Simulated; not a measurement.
# Na4Ag2Sb2, PBE: a self-consistent calculation at fixed positions

Program: an electronic-structure code (development build), plane waves with its own PAW datasets. The cell is strained, with displaced atoms. It was generated, and needn't be a real material.

## Input

Lengths are in Å, energies in eV and positions fractional. Keys for the starting density, mixing and convergence are left out.

```yaml
crystal:
  lattice:
    - [4.637816, 3.90169, -0.01357]
    - [4.636977, -3.900705, -0.068743]
    - [0.05114, -0.040303, -5.81093]
  atoms:
    - { symbol: Na, position: [0.655212, 0.987391, 0.737732] }
    - { symbol: Na, position: [0.310313, 0.024985, 0.256036] }
    - { symbol: Na, position: [0.953033, 0.692548, 0.256437] }
    - { symbol: Na, position: [0.026263, 0.322037, 0.734708] }
    - { symbol: Ag, position: [0.503464, 0.468262, 0.003863] }
    - { symbol: Ag, position: [0.494143, 0.511967, 0.480001] }
    - { symbol: Sb, position: [0.222975, 0.783268, 0.771532] }
    - { symbol: Sb, position: [0.774685, 0.212991, 0.239591] }
kpoints:
  mp_grid: { grid: [3, 3, 3], shift: [0.5, 0.5, 0.5] }
magnetization:
  spin_polarized: false
scf:
  occupations: { method: fermi_dirac }
  lower_state_search: "off"
hamiltonian:
  pseudopotentials: { kind: paw }
  xc: pbe
basis:
  ecutwfc: 420
```

## Result

- Free energy: -34098.4229 eV per cell, -4262.3029 eV per atom (its zero depends on the PAW datasets)
- Energy extrapolated to zero smearing: -34098.4227 eV per cell
- Valence electrons: 104
- k-points at the start of the run: 14
- Spin: not polarised

Electrons near each atom are the smooth valence density's integral over a sphere (radii in Å: Na 1.40, Ag 1.40, Sb 1.40). The spheres may overlap, only waves up to 11 Å⁻¹ are summed, and the values aren't ionic charges.

| Atom | Electrons |
|---|---|
| Na 1 | 8.25 |
| Na 2 | 8.24 |
| Na 3 | 8.23 |
| Na 4 | 8.23 |
| Ag 5 | 18.20 |
| Ag 6 | 18.09 |
| Sb 7 | 13.19 |
| Sb 8 | 13.28 |

Long-wave Fourier components of the smooth valence density, as the integral over the cell of the density times exp(-iG·r), in electrons:

| h k l | d, Å | Re | Im |
|---|---|---|---|
| 1 0 0 | 5.971 | -21.6 | -0.02 |
| 0 1 0 | 5.969 | -18.2 | -2.34 |
| 0 0 1 | 5.810 | 0.69 | -2.65 |
| 1 1 0 | 4.637 | 37.2 | 1.86 |
| 0 1 1 | 4.210 | -9.74 | -1.60 |
| 1 0 1 | 4.165 | 12.0 | 1.13 |
| 1 0 -1 | 4.163 | -12.6 | -1.27 |
| 0 1 -1 | 4.118 | 9.91 | -4.43 |
| 1 -1 0 | 3.901 | 1.19 | -2.56 |
| 1 1 1 | 3.656 | 3.92 | 0.43 |
| 1 1 -1 | 3.593 | 2.01 | 5.89 |
| 1 -1 -1 | 3.260 | 17.3 | 0.10 |
| 1 -1 1 | 3.218 | -20.1 | -10.5 |
| 2 0 0 | 2.986 | 13.0 | 0.07 |

This state isn't known to be the ground state.
